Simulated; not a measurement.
# InLuF6, PBE: a self-consistent calculation at fixed positions

Program: an electronic-structure code (development build), plane waves with its own PAW datasets. The cell is a known structure type with other elements put in, at an estimated volume. It was generated, and needn't be a real material.

## Input

Lengths are in Å, energies in eV and positions fractional. Keys for the starting density, mixing and convergence are left out.

```yaml
crystal:
  lattice:
    - [0.0, 5.95329, 0.0]
    - [5.95329, 0.0, 0.0]
    - [2.976645, 2.976645, -4.541638]
  atoms:
    - { symbol: In, position: [0.0, 0.0, 0.0] }
    - { symbol: Lu, position: [0.5, 0.5, 0.0] }
    - { symbol: F, position: [0.244, 0.244, 0.0] }
    - { symbol: F, position: [0.244, 0.756, 0.0] }
    - { symbol: F, position: [0.756, 0.756, 0.0] }
    - { symbol: F, position: [0.756, 0.244, 0.0] }
    - { symbol: F, position: [0.216, 0.216, 0.568] }
    - { symbol: F, position: [0.784, 0.784, 0.432] }
kpoints:
  mp_grid: { grid: [4, 4, 4], shift: [0.0, 0.0, 0.0] }
magnetization:
  spin_polarized: false
scf:
  occupations: { method: fermi_dirac }
  lower_state_search: "off"
hamiltonian:
  pseudopotentials: { kind: paw }
  xc: pbe
basis:
  ecutwfc: 420
```

## Result

- Free energy: -25188.7620 eV per cell, -3148.5953 eV per atom (its zero depends on the PAW datasets)
- Energy extrapolated to zero smearing: -25188.7620 eV per cell
- Valence electrons: 80
- k-points at the start of the run: 13
- Spin: not polarised

Electrons near each atom are the smooth valence density's integral over a sphere (radii in Å: In 1.40, Lu 1.40, F 0.96). The spheres may overlap, only waves up to 11 Å⁻¹ are summed, and the values aren't ionic charges.

| Atom | Electrons |
|---|---|
| In 1 | 11.95 |
| Lu 2 | 22.77 |
| F 3 | 6.75 |
| F 4 | 6.75 |
| F 5 | 6.75 |
| F 6 | 6.75 |
| F 7 | 6.72 |
| F 8 | 6.72 |

Long-wave Fourier components of the smooth valence density, as its integral over the cell times exp(-iG·r), in electrons:

| h k l | d, Å | Re | Im |
|---|---|---|---|
| 0 1 0 | 4.979 | -7.13 | 0.00 |
| 0 1 1 | 4.979 | -7.13 | 0.00 |
| 1 0 0 | 4.979 | -7.13 | 0.00 |
| 1 0 1 | 4.979 | -7.13 | 0.00 |
| 0 0 1 | 4.542 | 43.9 | 0.00 |
| 1 1 1 | 4.210 | 41.7 | 0.00 |
| 1 -1 0 | 4.210 | 41.7 | 0.00 |
| 1 1 0 | 3.087 | 14.9 | 0.00 |
| 1 1 2 | 3.087 | 14.9 | 0.00 |
| 1 -1 1 | 3.087 | 14.9 | 0.00 |
| 1 -1 -1 | 3.087 | 14.9 | 0.00 |
| 0 2 1 | 2.977 | 13.5 | 0.00 |
| 2 0 1 | 2.977 | 13.5 | 0.00 |
| 0 1 2 | 2.699 | -14.8 | 0.00 |

This state isn't known to be the ground state.
